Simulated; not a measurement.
# Ge2P6Hg2, HSE06: a self-consistent calculation at fixed positions

Program: an electronic-structure code (development build), plane waves with its own PAW datasets. The cell is a known structure type with other elements put in, at an estimated volume. It was generated, and needn't be a real material.

## Input

Lengths are in Å, energies in eV and positions fractional. Keys for the starting density, mixing and convergence are left out.

```yaml
crystal:
  lattice:
    - [6.946136, 0.0, 0.0]
    - [0.0, 6.035695, 0.0]
    - [-1.418923, 0.0, 4.839799]
  atoms:
    - { symbol: Ge, position: [0.1205, 0.25, 0.0738] }
    - { symbol: Ge, position: [0.8795, 0.75, 0.9262] }
    - { symbol: P, position: [0.1256, 0.25, 0.6761] }
    - { symbol: P, position: [0.8744, 0.75, 0.3239] }
    - { symbol: P, position: [0.3233, 0.0062, 0.1878] }
    - { symbol: P, position: [0.6767, 0.5062, 0.8122] }
    - { symbol: P, position: [0.6767, 0.9938, 0.8122] }
    - { symbol: P, position: [0.3233, 0.4938, 0.1878] }
    - { symbol: Hg, position: [0.7057, 0.25, 0.3257] }
    - { symbol: Hg, position: [0.2943, 0.75, 0.6743] }
kpoints:
  mp_grid: { grid: [2, 2, 2], shift: [0, 0, 0] }
magnetization:
  spin_polarized: false
scf:
  occupations: { method: fermi_dirac, width: 0.0273 }
hamiltonian:
  pseudopotentials: { kind: paw }
  xc: hse06
basis:
  ecutwfc: 420
```

## Result

The hybrid ran on the mesh above. Its free energy and density were then corrected to a 3×3×4 mesh, by adding the change that a PBE run showed between the two meshes.

- Free energy: -40748.6687 eV per cell, -4074.8669 eV per atom (its zero depends on the PAW datasets)
- Valence electrons: 98
- k-points at the start of the run: 8
- Spin: not polarised

Electrons near each atom are the smooth valence density's integral over a sphere (radii in Å: Ge 1.40, P 1.39, Hg 1.40). The spheres may overlap, only waves up to 11 Å⁻¹ are summed, and the values aren't ionic charges.

| Atom | Electrons |
|---|---|
| Ge 1 | 14.08 |
| Ge 2 | 14.08 |
| P 3 | 4.51 |
| P 4 | 4.51 |
| P 5 | 4.54 |
| P 6 | 4.54 |
| P 7 | 4.54 |
| P 8 | 4.54 |
| Hg 9 | 18.46 |
| Hg 10 | 18.46 |

Long-wave Fourier components of the smooth valence density, as its integral over the cell times exp(-iG·r), in electrons:

| h k l | d, Å | Re | Im |
|---|---|---|---|
| 1 0 0 | 6.666 | 7.15 | 0.00 |
| 0 0 1 | 4.840 | 8.21 | 0.00 |
| 1 0 -1 | 4.576 | 1.11 | 0.00 |
| 1 1 0 | 4.474 | 9.83 | 0.00 |
| 1 -1 0 | 4.474 | -9.83 | 0.00 |
| 0 1 1 | 3.776 | -31.4 | 0.00 |
| 0 1 -1 | 3.776 | 31.4 | 0.00 |
| 1 1 -1 | 3.646 | -27.7 | 0.00 |
| 1 -1 -1 | 3.646 | 27.7 | 0.00 |
| 1 0 1 | 3.479 | 26.8 | 0.00 |
| 2 0 0 | 3.333 | -27.1 | 0.00 |
| 2 0 -1 | 3.197 | 21.4 | 0.00 |
| 0 2 0 | 3.018 | -41.0 | 0.00 |
| 1 1 1 | 3.014 | -19.8 | 0.00 |

This state isn't known to be the ground state.
